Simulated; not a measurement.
# Sc4Br8, PBEsol: a self-consistent calculation at fixed positions

Program: an electronic-structure code (development build), plane waves with its own PAW datasets. The cell is a known structure type with other elements put in, at an estimated volume, with no exact symmetry. It was generated, and needn't be a real material.

## Input

Lengths are in Å, energies in eV and positions fractional. Keys for the starting density, mixing and convergence are left out.

```yaml
crystal:
  lattice:
    - [7.70499436, 0.04767614, -0.14802093]
    - [0.02577634, 4.108769, -0.01363695]
    - [-0.19926555, -0.03395573, 10.31664578]
  atoms:
    - { symbol: Sc, position: [0.289394, 0.256069, 0.155326] }
    - { symbol: Sc, position: [0.213363, 0.740508, 0.658658] }
    - { symbol: Sc, position: [0.799805, 0.215074, 0.338586] }
    - { symbol: Sc, position: [0.729279, 0.752136, 0.835761] }
    - { symbol: Br, position: [0.91463, 0.240221, 0.630858] }
    - { symbol: Br, position: [0.595656, 0.759144, 0.140875] }
    - { symbol: Br, position: [0.403552, 0.259931, 0.857279] }
    - { symbol: Br, position: [0.097538, 0.753257, 0.364775] }
    - { symbol: Br, position: [0.873943, 0.240361, 0.032385] }
    - { symbol: Br, position: [0.608006, 0.727047, 0.540825] }
    - { symbol: Br, position: [0.384447, 0.288806, 0.457888] }
    - { symbol: Br, position: [0.105522, 0.732086, 0.964598] }
kpoints:
  mp_grid: { grid: [3, 5, 2], shift: [0.0, 0.5, 0.0] }
magnetization:
  spin_polarized: false
scf:
  occupations: { method: fermi_dirac, width: 0.0396 }
  lower_state_search: "off"
hamiltonian:
  pseudopotentials: { kind: paw }
  xc: pbesol
basis:
  ecutwfc: 420
```

## Result

- Free energy: -30345.5289 eV per cell, -2528.7941 eV per atom (its zero depends on the PAW datasets)
- Energy extrapolated to zero smearing: -30345.4665 eV per cell
- Valence electrons: 100
- k-points at the start of the run: 16
- Spin: not polarised

Electrons near each atom are the smooth valence density's integral over a sphere (radii in Å: Sc 1.40, Br 1.40). The spheres may overlap, only waves up to 11 Å⁻¹ are summed, and the values aren't ionic charges.

| Atom | Electrons |
|---|---|
| Sc 1 | 9.19 |
| Sc 2 | 9.20 |
| Sc 3 | 9.20 |
| Sc 4 | 9.19 |
| Br 5 | 6.02 |
| Br 6 | 6.01 |
| Br 7 | 6.01 |
| Br 8 | 6.02 |
| Br 9 | 6.11 |
| Br 10 | 6.11 |
| Br 11 | 6.12 |
| Br 12 | 6.10 |

Long-wave Fourier components of the smooth valence density, as its integral over the cell times exp(-iG·r), in electrons:

| h k l | d, Å | Re | Im |
|---|---|---|---|
| 0 0 1 | 10.311 | -0.38 | 0.21 |
| 1 0 0 | 7.700 | 1.55 | -0.05 |
| 1 0 -1 | 6.287 | 0.10 | 0.43 |
| 1 0 1 | 6.059 | -0.22 | 1.29 |
| 0 0 2 | 5.155 | 0.82 | -0.33 |
| 1 0 -2 | 4.362 | 12.7 | -2.08 |
| 1 0 2 | 4.210 | -12.0 | 1.12 |
| 0 1 0 | 4.109 | -0.49 | 0.24 |
| 2 0 0 | 3.850 | -17.9 | 2.64 |
| 0 1 -1 | 3.825 | 16.5 | 1.19 |
| 0 1 1 | 3.808 | -15.9 | -2.29 |
| 2 0 -1 | 3.653 | -5.00 | 1.20 |
| 1 1 0 | 3.643 | 1.23 | 3.64 |
| 1 -1 0 | 3.607 | 2.05 | 3.00 |

This state isn't known to be the ground state.
